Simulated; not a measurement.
# S4Ir2Nb2, LDA with spin-orbit coupling: a self-consistent calculation at fixed positions

Program: an electronic-structure code (development build), plane waves with its own PAW datasets. The cell is a known structure type with other elements put in, then strained and with its atoms displaced. It was generated, and needn't be a real material.

## Input

Lengths are in Å, energies in eV and positions fractional. Keys for the starting density, mixing and convergence are left out.

```yaml
crystal:
  lattice:
    - [1.571682, 2.791047, -0.011679]
    - [-1.59431, 2.804112, -0.021459]
    - [0.045667, -0.089338, 15.119176]
  atoms:
    - { symbol: S, position: [0.974941, 0.024259, 0.161218] }
    - { symbol: S, position: [0.061324, 0.979856, 0.663364] }
    - { symbol: S, position: [0.966926, 0.054921, 0.356692] }
    - { symbol: S, position: [0.003207, 0.04489, 0.843027] }
    - { symbol: Ir, position: [0.967842, 0.030601, 0.485439], spin: 1, spin_axis: [0.00302, -0.00591, 0.99998] }
    - { symbol: Ir, position: [0.007919, 0.961706, 0.003781], spin: 1, spin_axis: [0.00302, -0.00591, 0.99998] }
    - { symbol: Nb, position: [0.369513, 0.351225, 0.252903], spin: 1, spin_axis: [0.00302, -0.00591, 0.99998] }
    - { symbol: Nb, position: [0.70089, 0.669878, 0.751797], spin: 1, spin_axis: [0.00302, -0.00591, 0.99998] }
kpoints:
  mp_grid: { grid: [7, 6, 2], shift: [0.0, 0.0, 0.0] }
magnetization:
  noncollinear: true
  spin_orbit: true
scf:
  occupations: { method: fermi_dirac }
hamiltonian:
  pseudopotentials: { kind: paw_fr }
  xc: lda
basis:
  ecutwfc: 420
```

## Result

- Free energy: -35754.6727 eV per cell, -4469.3341 eV per atom (its zero depends on the PAW datasets)
- Energy extrapolated to zero smearing: -35754.5852 eV per cell
- Valence electrons: 84
- k-points at the start of the run: 84
- Spin: spinor wavefunctions, with every site's spin moment under 0.01 μB

Electrons near each atom are the smooth valence density's integral over a sphere (radii in Å: S 1.32, Ir 1.40, Nb 1.40). The spheres may overlap, only waves up to 11 Å⁻¹ are summed, and the values aren't ionic charges.

| Atom | Electrons |
|---|---|
| S 1 | 5.89 |
| S 2 | 5.85 |
| S 3 | 6.34 |
| S 4 | 5.85 |
| Ir 5 | 16.02 |
| Ir 6 | 15.57 |
| Nb 7 | 12.11 |
| Nb 8 | 12.34 |

Long-wave Fourier components of the smooth valence density, as its integral over the cell times exp(-iG·r), in electrons:

| h k l | d, Å | Re | Im |
|---|---|---|---|
| 0 0 1 | 15.118 | -0.36 | -1.57 |
| 0 0 2 | 7.559 | -0.35 | 3.34 |
| 0 0 3 | 5.039 | 0.37 | -6.07 |
| 0 0 4 | 3.780 | 30.1 | 3.80 |
| 0 0 5 | 3.024 | 1.69 | -5.60 |
| 1 1 0 | 2.797 | 21.6 | 1.87 |
| 0 1 0 | 2.765 | 19.6 | -0.57 |
| 1 1 -1 | 2.756 | -11.8 | 5.79 |
| 1 0 0 | 2.746 | 20.2 | 2.71 |
| 1 1 1 | 2.745 | 11.1 | -2.60 |
| 0 1 -1 | 2.725 | 10.8 | 3.94 |
| 0 1 1 | 2.715 | -11.1 | 3.55 |
| 1 0 -1 | 2.702 | 8.83 | -3.10 |
| 1 0 1 | 2.701 | -8.44 | -0.42 |

This state isn't known to be the ground state.
